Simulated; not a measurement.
# H4Ca8N4, r2SCAN: a self-consistent calculation at fixed positions

Program: an electronic-structure code (development build), plane waves with its own PAW datasets. The cell is a slab in vacuum. It was generated, and needn't be a real material.

## Input

Lengths are in Å, energies in eV and positions fractional. Keys for the starting density, mixing and convergence are left out.

```yaml
crystal:
  lattice:
    - [6.860991, 0.0, 0.0]
    - [3.633178, -6.596347, 0.0]
    - [0.0, 0.0, 21.46478413]
  atoms:
    - { symbol: H, position: [0.999983, 0.047435, 0.41763475] }
    - { symbol: H, position: [0.537853, 0.049439, 0.39599746] }
    - { symbol: H, position: [0.03073, 0.540607, 0.4092669] }
    - { symbol: H, position: [0.249334, 0.212514, 0.5341917] }
    - { symbol: Ca, position: [0.388942, 0.348707, 0.46584844] }
    - { symbol: Ca, position: [0.544503, 0.06114, 0.59999137] }
    - { symbol: Ca, position: [0.346575, 0.888918, 0.46028216] }
    - { symbol: Ca, position: [0.859918, 0.927803, 0.47576746] }
    - { symbol: Ca, position: [0.894384, 0.331139, 0.46504621] }
    - { symbol: Ca, position: [0.0598, 0.053263, 0.60400254] }
    - { symbol: Ca, position: [0.539479, 0.555882, 0.60131351] }
    - { symbol: Ca, position: [0.051153, 0.56258, 0.59182161] }
    - { symbol: "N", position: [0.701031, 0.711901, 0.52779949] }
    - { symbol: "N", position: [0.216663, 0.735054, 0.54505773] }
    - { symbol: "N", position: [0.737046, 0.216965, 0.52602457] }
    - { symbol: "N", position: [0.571105, 0.516674, 0.4216966] }
kpoints:
  mp_grid: { grid: [3, 3, 1], shift: [0.0, 0.5, 0.0] }
magnetization:
  spin_polarized: false
scf:
  occupations: { method: fermi_dirac, width: 0.1319 }
  lower_state_search: "off"
hamiltonian:
  pseudopotentials: { kind: paw }
  xc: r2scan
efield:
  axis: 3
  dipole_correction: true
  amplitude: -0.28
basis:
  ecutwfc: 500
```

## Result

- Free energy: -16177.8206 eV per cell, -1011.1138 eV per atom (its zero depends on the PAW datasets)
- Energy extrapolated to zero smearing: -16177.5515 eV per cell
- Valence electrons: 104
- k-points at the start of the run: 5
- Spin: not polarised

Electrons near each atom are the smooth valence density's integral over a sphere (radii in Å: H 0.66, Ca 1.40, N 1.02). The spheres may overlap, only waves up to 11 Å⁻¹ are summed, and the values aren't ionic charges.

| Atom | Electrons |
|---|---|
| H 1 | 0.70 |
| H 2 | 0.59 |
| H 3 | 0.57 |
| H 4 | 0.67 |
| Ca 5 | 8.50 |
| Ca 6 | 8.40 |
| Ca 7 | 8.42 |
| Ca 8 | 8.63 |
| Ca 9 | 8.80 |
| Ca 10 | 8.45 |
| Ca 11 | 8.52 |
| Ca 12 | 8.51 |
| N 13 | 4.55 |
| N 14 | 4.70 |
| N 15 | 4.77 |
| N 16 | 4.46 |

Long-wave Fourier components of the smooth valence density, as the integral over the cell of the density times exp(-iG·r), in electrons:

| h k l | d, Å | Re | Im |
|---|---|---|---|
| 0 0 1 | 21.465 | -92.7 | 14.0 |
| 0 0 2 | 10.732 | 64.3 | -19.6 |
| 0 0 3 | 7.155 | -30.4 | 14.0 |
| 0 1 0 | 6.596 | 0.91 | -0.93 |
| 0 1 1 | 6.305 | -3.09 | 2.06 |
| 0 1 -1 | 6.305 | 1.32 | -0.46 |
| 1 1 0 | 6.163 | 11.0 | -1.31 |
| 1 0 0 | 6.010 | -3.69 | 3.95 |
| 1 1 1 | 5.923 | -11.8 | 0.61 |
| 1 1 -1 | 5.923 | -8.56 | 1.13 |
| 1 0 1 | 5.787 | 4.02 | -2.79 |
| 1 0 -1 | 5.787 | 1.94 | -5.46 |
| 0 1 2 | 5.620 | 5.43 | -2.27 |
| 0 1 -2 | 5.620 | -3.39 | 1.03 |

This state isn't known to be the ground state.
